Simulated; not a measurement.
# Ge2Br6Rb2, a composed functional: a self-consistent calculation at fixed positions

Program: an electronic-structure code (development build), plane waves with its own PAW datasets. The cell is a known structure type with other elements put in, at an estimated volume. It was generated, and needn't be a real material.

## Input

Lengths are in Å, energies in eV and positions fractional. Keys for the starting density, mixing and convergence are left out.

```yaml
crystal:
  lattice:
    - [8.218943, 0.0, 0.0]
    - [0.0, 7.141673, 0.0]
    - [-1.678926, 0.0, 5.726642]
  atoms:
    - { symbol: Ge, position: [0.1205, 0.25, 0.0738] }
    - { symbol: Ge, position: [0.8795, 0.75, 0.9262] }
    - { symbol: Br, position: [0.1256, 0.25, 0.6761] }
    - { symbol: Br, position: [0.8744, 0.75, 0.3239] }
    - { symbol: Br, position: [0.3233, 0.0062, 0.1878] }
    - { symbol: Br, position: [0.6767, 0.5062, 0.8122] }
    - { symbol: Br, position: [0.6767, 0.9938, 0.8122] }
    - { symbol: Br, position: [0.3233, 0.4938, 0.1878] }
    - { symbol: Rb, position: [0.7057, 0.25, 0.3257] }
    - { symbol: Rb, position: [0.2943, 0.75, 0.6743] }
kpoints:
  mp_grid: { grid: [3, 3, 3], shift: [0.5, 0.0, 0.0] }
magnetization:
  spin_polarized: false
scf:
  occupations: { method: cold, width: 0.0131 }
  lower_state_search: "off"
hamiltonian:
  pseudopotentials: { kind: paw }
  xc: { exchange: r2scan, correlation: pbe }
basis:
  ecutwfc: 500
```

## Result

- Free energy: -31926.3538 eV per cell, -3192.6354 eV per atom (its zero depends on the PAW datasets)
- Energy extrapolated to zero smearing: -31926.3538 eV per cell
- Valence electrons: 88
- k-points at the start of the run: 10
- Spin: not polarised

Electrons near each atom are the smooth valence density's integral over a sphere (radii in Å: Ge 1.40, Br 1.40, Rb 1.40). The spheres may overlap, only waves up to 11 Å⁻¹ are summed, and the values aren't ionic charges.

| Atom | Electrons |
|---|---|
| Ge 1 | 12.87 |
| Ge 2 | 12.87 |
| Br 3 | 6.16 |
| Br 4 | 6.16 |
| Br 5 | 6.19 |
| Br 6 | 6.19 |
| Br 7 | 6.19 |
| Br 8 | 6.19 |
| Rb 9 | 7.46 |
| Rb 10 | 7.46 |

Long-wave Fourier components of the smooth valence density, as its integral over the cell times exp(-iG·r), in electrons:

| h k l | d, Å | Re | Im |
|---|---|---|---|
| 1 0 0 | 7.887 | 12.4 | 0.00 |
| 0 0 1 | 5.727 | 19.0 | 0.00 |
| 1 0 -1 | 5.414 | 17.3 | 0.00 |
| 1 1 0 | 5.294 | -11.9 | 0.00 |
| 1 -1 0 | 5.294 | 11.9 | 0.00 |
| 0 1 1 | 4.468 | -13.2 | 0.00 |
| 0 1 -1 | 4.468 | 13.2 | 0.00 |
| 1 1 -1 | 4.315 | -17.9 | 0.00 |
| 1 -1 -1 | 4.315 | 17.9 | 0.00 |
| 1 0 1 | 4.116 | 3.98 | 0.00 |
| 2 0 0 | 3.943 | -18.3 | 0.00 |
| 2 0 -1 | 3.783 | -2.94 | 0.00 |
| 0 2 0 | 3.571 | -23.5 | 0.00 |
| 1 1 1 | 3.566 | -14.3 | 0.00 |

This state isn't known to be the ground state.
